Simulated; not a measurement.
# I8Pd4, r2SCAN: a self-consistent calculation at fixed positions

Program: an electronic-structure code (development build), plane waves with its own PAW datasets. The cell is disordered. It was generated, and needn't be a real material.

## Input

Lengths are in Å, energies in eV and positions fractional. Keys for the starting density, mixing and convergence are left out.

```yaml
crystal:
  lattice:
    - [6.804204, 1.331269, 0.270178]
    - [-0.270396, 8.254912, 0.09804]
    - [-0.662305, -0.710431, 7.079605]
  atoms:
    - { symbol: I, position: [0.392067, 0.691021, 0.532755] }
    - { symbol: I, position: [0.800775, 0.485607, 0.397073] }
    - { symbol: I, position: [0.847095, 0.495963, 0.946704] }
    - { symbol: I, position: [0.990878, 0.793091, 0.753878] }
    - { symbol: I, position: [0.359772, 0.990569, 0.164215] }
    - { symbol: I, position: [0.24702, 0.384823, 0.269176] }
    - { symbol: I, position: [0.876382, 0.104227, 0.500215] }
    - { symbol: I, position: [0.021271, 0.769403, 0.235288] }
    - { symbol: Pd, position: [0.89918, 0.117721, 0.047961] }
    - { symbol: Pd, position: [0.382287, 0.613032, 0.971394] }
    - { symbol: Pd, position: [0.552229, 0.003322, 0.762073] }
    - { symbol: Pd, position: [0.207947, 0.31331, 0.704621] }
kpoints:
  mp_grid: { grid: [3, 3, 3], shift: [0.5, 0.0, 0.0] }
magnetization:
  spin_polarized: false
scf:
  occupations: { method: fermi_dirac, width: 0.0196 }
  lower_state_search: "off"
hamiltonian:
  pseudopotentials: { kind: paw }
  xc: r2scan
basis:
  ecutwfc: 500
```

## Result

- Free energy: -88158.3032 eV per cell, -7346.5253 eV per atom (its zero depends on the PAW datasets)
- Energy extrapolated to zero smearing: -88158.2941 eV per cell
- Valence electrons: 208
- k-points at the start of the run: 14
- Spin: not polarised

Electrons near each atom are the smooth valence density's integral over a sphere (radii in Å: I 1.40, Pd 1.40). The spheres may overlap, only waves up to 11 Å⁻¹ are summed, and the values aren't ionic charges.

| Atom | Electrons |
|---|---|
| I 1 | 14.95 |
| I 2 | 14.96 |
| I 3 | 14.98 |
| I 4 | 14.97 |
| I 5 | 14.95 |
| I 6 | 14.98 |
| I 7 | 14.94 |
| I 8 | 14.98 |
| Pd 9 | 16.87 |
| Pd 10 | 16.87 |
| Pd 11 | 16.85 |
| Pd 12 | 16.87 |

Long-wave Fourier components of the smooth valence density, as the integral over the cell of the density times exp(-iG·r), in electrons:

| h k l | d, Å | Re | Im |
|---|---|---|---|
| 0 1 0 | 8.131 | -4.45 | 8.07 |
| 0 0 1 | 7.108 | 8.54 | 1.25 |
| 1 0 0 | 6.837 | 22.9 | -12.0 |
| 1 1 0 | 5.685 | 4.96 | 1.77 |
| 0 1 -1 | 5.560 | 5.19 | -3.91 |
| 0 1 1 | 5.165 | 0.37 | 10.8 |
| 1 0 -1 | 5.079 | 5.98 | 9.04 |
| 1 -1 0 | 4.874 | -9.63 | 20.5 |
| 1 0 1 | 4.789 | -5.39 | -12.6 |
| 1 1 -1 | 4.676 | 10.1 | 11.1 |
| 1 1 1 | 4.236 | -9.11 | -14.1 |
| 0 2 0 | 4.065 | 17.5 | -12.6 |
| 1 -1 1 | 4.025 | -22.0 | -6.71 |
| 1 -1 -1 | 4.015 | 9.78 | -6.71 |

This state isn't known to be the ground state.
